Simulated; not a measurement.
# Lu2Sn2Au2, PBE0: a self-consistent calculation at fixed positions

Program: an electronic-structure code (development build), plane waves with its own PAW datasets. The cell is a known structure type with other elements put in, then strained and with its atoms displaced. It was generated, and needn't be a real material.

## Input

Lengths are in Å, energies in eV and positions fractional. Keys for the starting density, mixing and convergence are left out.

```yaml
crystal:
  lattice:
    - [2.364711, 4.014882, 0.022127]
    - [-2.324952, 3.991927, -0.019217]
    - [0.067487, 0.002742, 7.616086]
  atoms:
    - { symbol: Lu, position: [0.012701, 0.032857, 0.039979] }
    - { symbol: Lu, position: [0.979463, 0.02208, 0.542628] }
    - { symbol: Sn, position: [0.690155, 0.667324, 0.835097] }
    - { symbol: Sn, position: [0.381552, 0.315662, 0.278851] }
    - { symbol: Au, position: [0.625782, 0.788999, 0.201626] }
    - { symbol: Au, position: [0.336403, 0.290013, 0.701654] }
kpoints:
  mp_grid: { grid: [3, 3, 1], shift: [0, 0, 0] }
magnetization:
  spin_polarized: false
scf:
  occupations: { method: fermi_dirac, width: 0.0842 }
hamiltonian:
  pseudopotentials: { kind: paw }
  xc: pbe0
basis:
  ecutwfc: 420
```

## Result

The hybrid ran on the mesh above. Its free energy and density were then corrected to a 5×5×3 mesh, by adding the change that a PBE run showed between the two meshes.

- Free energy: -67816.2058 eV per cell, -11302.7010 eV per atom (its zero depends on the PAW datasets)
- Valence electrons: 116
- k-points at the start of the run: 5
- Spin: not polarised

Electrons near each atom are the smooth valence density's integral over a sphere (radii in Å: Lu 1.40, Sn 1.40, Au 1.40). The spheres may overlap, only waves up to 11 Å⁻¹ are summed, and the values aren't ionic charges.

| Atom | Electrons |
|---|---|
| Lu 1 | 22.85 |
| Lu 2 | 22.72 |
| Sn 3 | 12.37 |
| Sn 4 | 12.69 |
| Au 5 | 18.29 |
| Au 6 | 17.95 |

Long-wave Fourier components of the smooth valence density, as the integral over the cell of the density times exp(-iG·r), in electrons:

| h k l | d, Å | Re | Im |
|---|---|---|---|
| 0 0 1 | 7.615 | 4.28 | -1.16 |
| 1 0 0 | 4.064 | 10.5 | 1.40 |
| 0 1 0 | 4.029 | 29.7 | -7.28 |
| 1 1 0 | 4.003 | 6.58 | -1.16 |
| 0 0 2 | 3.808 | -3.26 | -23.1 |
| 1 0 1 | 3.609 | 4.30 | 14.7 |
| 0 1 -1 | 3.583 | -8.98 | 18.6 |
| 1 0 -1 | 3.562 | -6.33 | 1.66 |
| 1 1 1 | 3.544 | -5.57 | -14.6 |
| 1 1 -1 | 3.543 | -1.72 | -15.6 |
| 0 1 1 | 3.539 | 9.32 | 5.94 |
| 1 0 2 | 2.800 | 41.0 | -9.59 |
| 0 1 -2 | 2.788 | 38.7 | 18.9 |
| 1 1 2 | 2.760 | 47.6 | -21.0 |

This state isn't known to be the ground state.
